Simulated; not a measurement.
# N11La6V4, r2SCAN +U: a self-consistent calculation at fixed positions

Program: an electronic-structure code (development build), plane waves with its own PAW datasets. The cell is a crystal's, with a point defect. It was generated, and needn't be a real material.

## Input

Lengths are in Å, energies in eV and positions fractional. Keys for the starting density, mixing and convergence are left out.

```yaml
crystal:
  lattice:
    - [-0.090792, 7.812553, 0.144846]
    - [3.993694, -0.045396, -0.048042]
    - [2.143894, -2.163292, -10.487227]
  atoms:
    - { symbol: "N", position: [0.540029, 0.413514, 0.176795] }
    - { symbol: "N", position: [0.049443, 0.407471, 0.178111] }
    - { symbol: "N", position: [0.298787, 0.903853, 0.174791] }
    - { symbol: "N", position: [0.960653, 0.590872, 0.824834] }
    - { symbol: "N", position: [0.459059, 0.585434, 0.824787] }
    - { symbol: "N", position: [0.198058, 0.091034, 0.823357] }
    - { symbol: "N", position: [0.707485, 0.088599, 0.825028] }
    - { symbol: La, position: [0.997036, 0.001168, 0.999325] }
    - { symbol: La, position: [0.502963, 0.99921, 0.99947] }
    - { symbol: V, position: [0.300411, 0.403328, 0.206734], spin: 2.0 }
    - { symbol: V, position: [0.797134, 0.387219, 0.207537], spin: 2.0 }
    - { symbol: V, position: [0.196791, 0.604969, 0.793891], spin: 2.0 }
    - { symbol: V, position: [0.699383, 0.591064, 0.799646], spin: 2.0 }
    - { symbol: "N", position: [0.844968, 0.30987, 0.395175] }
    - { symbol: "N", position: [0.352632, 0.307101, 0.3895] }
    - { symbol: "N", position: [0.654152, 0.695517, 0.610306] }
    - { symbol: "N", position: [0.149677, 0.694218, 0.608111] }
    - { symbol: La, position: [0.589447, 0.825246, 0.358209] }
    - { symbol: La, position: [0.085171, 0.822603, 0.361148] }
    - { symbol: La, position: [0.906164, 0.183759, 0.635499] }
    - { symbol: La, position: [0.411012, 0.190461, 0.642524] }
kpoints:
  mp_grid: { grid: [3, 5, 2], shift: [0.5, 0.0, 0.5] }
magnetization:
  spin_polarized: true
scf:
  occupations: { method: fermi_dirac }
hamiltonian:
  pseudopotentials: { kind: paw }
  xc: r2scan
  hubbard:
    projectors: all-electron-ortho-atomic
    sites: [{ species: V, l: d, u_eff: 1.58 }]
basis:
  ecutwfc: 500
```

## Result

- Free energy: -53512.1385 eV per cell, -2548.1971 eV per atom (its zero depends on the PAW datasets)
- Energy extrapolated to zero smearing: -53512.0596 eV per cell
- Valence electrons: 173
- k-points at the start of the run: 15
- Spin: collinear
- Total spin moment of the cell: about 2.4 μB

Electrons near each atom are the smooth valence density's integral over a sphere (radii in Å: N 1.02, La 1.40, V 1.40). The spheres may overlap, only waves up to 11 Å⁻¹ are summed, and the values aren't ionic charges. The spin moments are the program's own, from other spheres that don't overlap.

| Atom | Electrons | Spin moment, μB |
|---|---|---|
| N 1 | 4.91 | -0.13 |
| N 2 | 4.89 | -0.11 |
| N 3 | 4.87 | -0.08 |
| N 4 | 4.89 | 0.00 |
| N 5 | 4.90 | 0.00 |
| N 6 | 4.86 | 0.01 |
| N 7 | 4.89 | 0.01 |
| La 8 | 8.18 | 0.02 |
| La 9 | 8.18 | 0.02 |
| V 10 | 13.16 | 0.45 |
| V 11 | 12.54 | 1.28 |
| V 12 | 12.98 | 0.00 |
| V 13 | 12.95 | 0.03 |
| N 14 | 4.81 | -0.06 |
| N 15 | 4.79 | -0.05 |
| N 16 | 4.76 | 0.01 |
| N 17 | 4.79 | 0.00 |
| La 18 | 8.19 | 0.02 |
| La 19 | 8.17 | 0.01 |
| La 20 | 8.19 | 0.00 |
| La 21 | 8.17 | 0.00 |

Long-wave Fourier components of the smooth valence density, as its integral over the cell times exp(-iG·r), in electrons:

| h k l | d, Å | Re | Im |
|---|---|---|---|
| 0 0 1 | 10.420 | 8.40 | 4.17 |
| 1 0 0 | 7.624 | -1.37 | -3.56 |
| 1 0 -1 | 6.914 | 2.90 | -3.92 |
| 1 0 1 | 5.598 | -4.95 | -0.07 |
| 0 0 2 | 5.210 | -42.5 | 4.68 |
| 1 0 -2 | 4.819 | 5.68 | 2.24 |
| 0 1 1 | 3.938 | -17.5 | 1.91 |
| 1 0 2 | 3.921 | -2.64 | 4.35 |
| 0 1 0 | 3.904 | -19.0 | -3.14 |
| 2 0 -1 | 3.862 | -12.0 | 0.80 |
| 2 0 0 | 3.812 | -11.1 | -2.79 |
| 1 -1 -1 | 3.585 | -0.30 | -3.47 |
| 1 1 0 | 3.509 | 3.13 | -2.68 |
| 0 1 2 | 3.497 | 17.6 | 4.19 |

This state isn't known to be the ground state.
